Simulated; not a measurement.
# B3BiO6, revPBE: a self-consistent calculation at fixed positions

Program: an electronic-structure code (development build), plane waves with its own PAW datasets. The cell is disordered. It was generated, and needn't be a real material.

## Input

Lengths are in Å, energies in eV and positions fractional. Keys for the starting density, mixing and convergence are left out.

```yaml
crystal:
  lattice:
    - [5.51733, -0.181499, -0.107474]
    - [0.150708, 4.515898, -0.982776]
    - [-0.387008, -0.485804, 4.770937]
  atoms:
    - { symbol: B, position: [0.307326, 0.171172, 0.73039] }
    - { symbol: B, position: [0.069467, 0.938035, 0.18524] }
    - { symbol: B, position: [0.538184, 0.80816, 0.437449] }
    - { symbol: Bi, position: [0.007824, 0.535838, 0.490743] }
    - { symbol: O, position: [0.332448, 0.658996, 0.944375] }
    - { symbol: O, position: [0.642876, 0.912775, 0.056371] }
    - { symbol: O, position: [0.938287, 0.476556, 0.967012] }
    - { symbol: O, position: [0.524755, 0.344058, 0.151312] }
    - { symbol: O, position: [0.614707, 0.462497, 0.738701] }
    - { symbol: O, position: [0.821593, 0.054009, 0.76178] }
kpoints:
  mp_grid: { grid: [4, 4, 4], shift: [0.5, 0.0, 0.0] }
magnetization:
  spin_polarized: false
scf:
  occupations: { method: fermi_dirac, width: 0.0224 }
  lower_state_search: "off"
hamiltonian:
  pseudopotentials: { kind: paw }
  xc: revpbe
basis:
  ecutwfc: 420
```

## Result

- Free energy: -16259.9204 eV per cell, -1625.9920 eV per atom (its zero depends on the PAW datasets)
- Energy extrapolated to zero smearing: -16259.9154 eV per cell
- Valence electrons: 60
- k-points at the start of the run: 32
- Spin: not polarised

Electrons near each atom are the smooth valence density's integral over a sphere (radii in Å: B 1.15, Bi 1.40, O 0.95). The spheres may overlap, only waves up to 11 Å⁻¹ are summed, and the values aren't ionic charges.

| Atom | Electrons |
|---|---|
| B 1 | 1.98 |
| B 2 | 2.04 |
| B 3 | 1.97 |
| Bi 4 | 12.53 |
| O 5 | 5.33 |
| O 6 | 5.22 |
| O 7 | 5.38 |
| O 8 | 5.28 |
| O 9 | 5.28 |
| O 10 | 5.31 |

Long-wave Fourier components of the smooth valence density, as the integral over the cell of the density times exp(-iG·r), in electrons:

| h k l | d, Å | Re | Im |
|---|---|---|---|
| 1 0 0 | 5.494 | 2.79 | 7.88 |
| 0 0 1 | 4.548 | 5.83 | 5.95 |
| 0 1 0 | 4.392 | -13.5 | 2.14 |
| 0 1 -1 | 3.811 | 3.31 | 1.56 |
| 1 0 -1 | 3.689 | -6.72 | 0.29 |
| 1 -1 0 | 3.476 | -9.15 | 1.92 |
| 1 1 0 | 3.386 | -2.34 | 4.97 |
| 1 0 1 | 3.343 | -13.3 | 3.66 |
| 1 1 -1 | 3.224 | 5.15 | -4.71 |
| 1 -1 1 | 3.046 | -0.82 | 5.60 |
| 0 1 1 | 2.757 | 3.84 | -0.61 |
| 2 0 0 | 2.747 | 9.63 | -0.93 |
| 1 -1 -1 | 2.545 | 4.55 | 4.23 |
| 2 0 -1 | 2.463 | -0.52 | 8.72 |

This state isn't known to be the ground state.
